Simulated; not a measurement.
# HgLi, a composed functional: a self-consistent calculation at fixed positions

Program: an electronic-structure code (development build), plane waves with its own PAW datasets. The system is an isolated atom, molecule or cluster in a periodic box.

## Input

Lengths are in Å, energies in eV and positions fractional. Keys for the starting density, mixing and convergence are left out.

```yaml
crystal:
  lattice:
    - [10.522576, 0.0, 0.0]
    - [0.0, 10.799663, 0.0]
    - [0.0, 0.0, 11.168058]
  atoms:
    - { symbol: Hg, position: [0.603196, 0.437705, 0.160695] }
    - { symbol: Li, position: [0.720048, 0.335094, 0.000366] }
kpoints:
  mp_grid: { grid: [1, 1, 1], shift: [0.0, 0.0, 0.0] }
magnetization:
  spin_polarized: false
scf:
  occupations: { method: methfessel_paxton, width: 0.2084 }
  lower_state_search: "off"
hamiltonian:
  pseudopotentials: { kind: paw }
  xc: { exchange: { b88: 0.23, rpbe: 0.77 }, correlation: pbe }
basis:
  ecutwfc: 420
```

## Result

- Free energy: -14038.1287 eV per cell, -7019.0643 eV per atom (its zero depends on the PAW datasets)
- Energy extrapolated to zero smearing: -14038.1140 eV per cell
- Valence electrons: 23
- k-points at the start of the run: 1
- Spin: not polarised

Electrons near each atom are the smooth valence density's integral over a sphere (radii in Å: Hg 1.40, Li 1.40). The spheres may overlap, only waves up to 11 Å⁻¹ are summed, and the values aren't ionic charges.

| Atom | Electrons |
|---|---|
| Hg 1 | 18.52 |
| Li 2 | 2.45 |

Long-wave Fourier components of the smooth valence density, as its integral over the cell times exp(-iG·r), in electrons:

| h k l | d, Å | Re | Im |
|---|---|---|---|
| 0 0 1 | 11.168 | 13.0 | -16.3 |
| 0 1 0 | 10.800 | -19.1 | -9.70 |
| 1 0 0 | 10.523 | -15.8 | 14.3 |
| 0 1 1 | 7.763 | -16.3 | 8.48 |
| 0 1 -1 | 7.763 | -4.44 | -20.5 |
| 1 0 1 | 7.659 | 1.13 | 20.9 |
| 1 0 -1 | 7.659 | -17.7 | -4.00 |
| 1 1 0 | 7.537 | 20.2 | -5.56 |
| 1 -1 0 | 7.537 | 7.39 | -17.5 |
| 1 1 1 | 6.247 | 7.60 | -17.8 |
| 1 1 -1 | 6.247 | 15.2 | 11.3 |
| 1 -1 1 | 6.247 | -10.0 | -17.4 |
| 1 -1 -1 | 6.247 | 15.9 | -2.14 |
| 0 0 2 | 5.584 | -5.13 | -15.5 |

This state isn't known to be the ground state.
